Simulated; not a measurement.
# Nd2Mg4, PBEsol +U: a self-consistent calculation at fixed positions

Program: an electronic-structure code (development build), plane waves with its own PAW datasets. The cell matches entry 1523878 of the Crystallography Open Database, at 0.961 times its volume per atom.

## Input

Lengths are in Å, energies in eV and positions fractional. Keys for the starting density, mixing and convergence are left out.

```yaml
crystal:
  lattice:
    - [0.0, 4.27421803, 4.27421803]
    - [4.27421803, 0.0, 4.27421803]
    - [4.27421803, 4.27421803, 0.0]
  atoms:
    - { symbol: Nd, position: [0.0, 0.0, 0.0] }
    - { symbol: Nd, position: [0.25, 0.25, 0.25] }
    - { symbol: Mg, position: [0.625, 0.625, 0.625] }
    - { symbol: Mg, position: [0.125, 0.625, 0.625] }
    - { symbol: Mg, position: [0.625, 0.625, 0.125] }
    - { symbol: Mg, position: [0.625, 0.125, 0.625] }
kpoints:
  mp_grid: { grid: [4, 4, 4], shift: [0.0, 0.0, 0.0] }
magnetization:
  spin_polarized: true
scf:
  occupations: { method: fermi_dirac }
hamiltonian:
  pseudopotentials: { kind: paw }
  xc: pbesol
  hubbard:
    projectors: all-electron-ortho-atomic
    sites: [{ species: Nd, l: f, u_eff: 4.36 }]
basis:
  ecutwfc: 420
```

## Result

- Free energy: -22118.4138 eV per cell, -3686.4023 eV per atom (its zero depends on the PAW datasets)
- Energy extrapolated to zero smearing: -22118.2981 eV per cell
- Valence electrons: 68
- k-points at the start of the run: 36 (the crystal's symmetry wasn't imposed)
- Spin: collinear
- Total spin moment of the cell: about 7.5 μB

Electrons near each atom are the smooth valence density's integral over a sphere (radii in Å: Nd 1.40, Mg 1.40). The spheres may overlap, only waves up to 11 Å⁻¹ are summed, and the values aren't ionic charges. The spin moments are the program's own, from other spheres that don't overlap.

| Atom | Electrons | Spin moment, μB |
|---|---|---|
| Nd 1 | 11.45 | 3.37 |
| Nd 2 | 11.45 | 3.37 |
| Mg 3 | 8.95 | 0.02 |
| Mg 4 | 8.95 | 0.02 |
| Mg 5 | 8.95 | 0.02 |
| Mg 6 | 8.95 | 0.02 |

Long-wave Fourier components of the smooth valence density, as its integral over the cell times exp(-iG·r), in electrons:

| h k l | d, Å | Re | Im |
|---|---|---|---|
| 0 0 1 | 4.935 | -1.93 | 1.93 |
| 0 1 0 | 4.935 | -1.93 | 1.93 |
| 1 0 0 | 4.935 | -1.93 | 1.93 |
| 1 1 1 | 4.935 | -1.93 | -1.93 |
| 1 2 1 | 3.022 | 13.0 | 0.00 |
| 2 1 1 | 3.022 | 13.0 | 0.00 |
| 0 1 -1 | 3.022 | 13.0 | 0.00 |
| 1 0 -1 | 3.022 | 13.0 | 0.00 |
| 1 1 2 | 3.022 | 13.0 | 0.00 |
| 1 -1 0 | 3.022 | 13.0 | 0.00 |
| 0 1 2 | 2.578 | 14.6 | 14.6 |
| 0 2 1 | 2.578 | 14.6 | 14.6 |
| 1 0 2 | 2.578 | 14.6 | 14.6 |
| 1 1 -1 | 2.578 | 14.6 | -14.6 |

This state isn't known to be the ground state. An open f shell has many self-consistent states, and a run often ends in a higher one.
